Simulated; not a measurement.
# CoN6C6H3, a composed functional: a self-consistent calculation at fixed positions

Program: an electronic-structure code (development build), plane waves with its own PAW datasets. The cell matches entry 4124086 of the Crystallography Open Database, at 1.004 times its volume per atom.

## Input

Lengths are in Å, energies in eV and positions fractional. Keys for the starting density, mixing and convergence are left out.

```yaml
crystal:
  lattice:
    - [6.42136182, 0.0, 0.0]
    - [-3.21068091, 5.56106351, 0.0]
    - [0.0, 0.0, 5.72724146]
  atoms:
    - { symbol: Co, position: [0.0, 0.0, 0.0] }
    - { symbol: "N", position: [0.37647, 0.0, 0.32137] }
    - { symbol: "N", position: [0.0, 0.37647, 0.32137] }
    - { symbol: "N", position: [0.62353, 0.62353, 0.32137] }
    - { symbol: "N", position: [0.0, 0.62353, 0.67863] }
    - { symbol: "N", position: [0.62353, 0.0, 0.67863] }
    - { symbol: "N", position: [0.37647, 0.37647, 0.67863] }
    - { symbol: C, position: [0.23758, 0.0, 0.19419] }
    - { symbol: C, position: [0.0, 0.23758, 0.19419] }
    - { symbol: C, position: [0.76242, 0.76242, 0.19419] }
    - { symbol: C, position: [0.0, 0.76242, 0.80581] }
    - { symbol: C, position: [0.76242, 0.0, 0.80581] }
    - { symbol: C, position: [0.23758, 0.23758, 0.80581] }
    - { symbol: H, position: [0.5, 0.0, 0.5] }
    - { symbol: H, position: [0.0, 0.5, 0.5] }
    - { symbol: H, position: [0.5, 0.5, 0.5] }
kpoints:
  mp_grid: { grid: [3, 3, 3], shift: [0.0, 0.0, 0.0] }
magnetization:
  spin_polarized: false
scf:
  occupations: { method: fermi_dirac }
  lower_state_search: "off"
hamiltonian:
  pseudopotentials: { kind: paw }
  xc: { exchange: r2scan, correlation: pbesol }
basis:
  ecutwfc: 500
```

## Result

- Free energy: -9009.9911 eV per cell, -563.1244 eV per atom (its zero depends on the PAW datasets)
- Energy extrapolated to zero smearing: -9009.9911 eV per cell
- Valence electrons: 74
- k-points at the start of the run: 7
- Spin: not polarised

Electrons near each atom are the smooth valence density's integral over a sphere (radii in Å: Co 1.39, N 1.02, C 1.06, H 0.66). The spheres may overlap, only waves up to 11 Å⁻¹ are summed, and the values aren't ionic charges.

| Atom | Electrons |
|---|---|
| Co 1 | 18.39 |
| N 2 | 5.44 |
| N 3 | 5.44 |
| N 4 | 5.44 |
| N 5 | 5.44 |
| N 6 | 5.44 |
| N 7 | 5.44 |
| C 8 | 4.67 |
| C 9 | 4.67 |
| C 10 | 4.67 |
| C 11 | 4.67 |
| C 12 | 4.67 |
| C 13 | 4.67 |
| H 14 | 0.68 |
| H 15 | 0.68 |
| H 16 | 0.68 |

Long-wave Fourier components of the smooth valence density, as its integral over the cell times exp(-iG·r), in electrons:

| h k l | d, Å | Re | Im |
|---|---|---|---|
| 0 0 1 | 5.727 | 8.32 | 0.00 |
| 0 1 0 | 5.561 | 18.4 | 0.00 |
| 1 0 0 | 5.561 | 18.4 | 0.00 |
| 1 -1 0 | 5.561 | 18.4 | 0.00 |
| 0 1 1 | 3.990 | 18.5 | 0.00 |
| 0 1 -1 | 3.990 | 18.5 | 0.00 |
| 1 0 1 | 3.990 | 18.5 | 0.00 |
| 1 0 -1 | 3.990 | 18.5 | 0.00 |
| 1 -1 1 | 3.990 | 18.5 | 0.00 |
| 1 -1 -1 | 3.990 | 18.5 | 0.00 |
| 1 1 0 | 3.211 | -1.46 | 0.00 |
| 1 -2 0 | 3.211 | -1.46 | 0.00 |
| 2 -1 0 | 3.211 | -1.46 | 0.00 |
| 0 0 2 | 2.864 | -8.18 | 0.00 |

This state isn't known to be the ground state.
